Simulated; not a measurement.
# S8Pd2P2Na2, PBE: a self-consistent calculation at fixed positions

Program: an electronic-structure code (development build), plane waves with its own PAW datasets. The cell matches entry 1532618 of the Crystallography Open Database, at 1.026 times its volume per atom.

## Input

Lengths are in Å, energies in eV and positions fractional. Keys for the starting density, mixing and convergence are left out.

```yaml
crystal:
  lattice:
    - [0.0, 7.370581, 0.0]
    - [7.370581, 0.0, 0.0]
    - [3.685291, 3.685291, -6.168275]
  atoms:
    - { symbol: S, position: [0.29176, 0.491, 0.71724] }
    - { symbol: S, position: [0.491, 0.991, 0.71724] }
    - { symbol: S, position: [0.991, 0.79176, 0.71724] }
    - { symbol: S, position: [0.79176, 0.29176, 0.71724] }
    - { symbol: S, position: [0.20824, 0.70824, 0.28276] }
    - { symbol: S, position: [0.009, 0.20824, 0.28276] }
    - { symbol: S, position: [0.509, 0.009, 0.28276] }
    - { symbol: S, position: [0.70824, 0.509, 0.28276] }
    - { symbol: Pd, position: [0.0, 0.5, 0.0] }
    - { symbol: Pd, position: [0.5, 0.0, 0.0] }
    - { symbol: P, position: [0.25, 0.75, 0.5] }
    - { symbol: P, position: [0.75, 0.25, 0.5] }
    - { symbol: Na, position: [0.25, 0.25, 0.5] }
    - { symbol: Na, position: [0.75, 0.75, 0.5] }
kpoints:
  mp_grid: { grid: [3, 3, 3], shift: [0.0, 0.0, 0.0] }
magnetization:
  spin_polarized: false
scf:
  occupations: { method: fermi_dirac }
  lower_state_search: "off"
hamiltonian:
  pseudopotentials: { kind: paw }
  xc: pbe
basis:
  ecutwfc: 420
```

## Result

- Free energy: -25654.4919 eV per cell, -1832.4637 eV per atom (its zero depends on the PAW datasets)
- Energy extrapolated to zero smearing: -25654.4912 eV per cell
- Valence electrons: 112
- k-points at the start of the run: 6
- Spin: not polarised

Electrons near each atom are the smooth valence density's integral over a sphere (radii in Å: S 1.32, Pd 1.40, P 1.39, Na 1.40). The spheres may overlap, only waves up to 11 Å⁻¹ are summed, and the values aren't ionic charges.

| Atom | Electrons |
|---|---|
| S 1 | 5.48 |
| S 2 | 5.48 |
| S 3 | 5.48 |
| S 4 | 5.48 |
| S 5 | 5.48 |
| S 6 | 5.48 |
| S 7 | 5.48 |
| S 8 | 5.48 |
| Pd 9 | 17.48 |
| Pd 10 | 17.48 |
| P 11 | 5.54 |
| P 12 | 5.54 |
| Na 13 | 8.17 |
| Na 14 | 8.17 |

Long-wave Fourier components of the smooth valence density, as the integral over the cell of the density times exp(-iG·r), in electrons:

| h k l | d, Å | Re | Im |
|---|---|---|---|
| 0 0 1 | 6.168 | 0.24 | 0.00 |
| 1 1 1 | 5.212 | -34.4 | 0.00 |
| 1 -1 0 | 5.212 | -34.4 | 0.00 |
| 1 1 2 | 3.981 | -35.0 | 0.00 |
| 1 1 0 | 3.981 | -35.0 | 0.00 |
| 1 -1 1 | 3.981 | -35.0 | 0.00 |
| 1 -1 -1 | 3.981 | -35.0 | 0.00 |
| 0 2 1 | 3.685 | 37.1 | 0.00 |
| 2 0 1 | 3.685 | 37.1 | 0.00 |
| 1 -2 -1 | 3.184 | -11.0 | 0.00 |
| 2 -1 1 | 3.184 | 11.0 | 0.00 |
| 1 2 1 | 3.184 | 11.0 | 0.00 |
| 1 2 2 | 3.184 | 11.0 | 0.00 |
| 1 -2 0 | 3.184 | -11.0 | 0.00 |

This state isn't known to be the ground state.
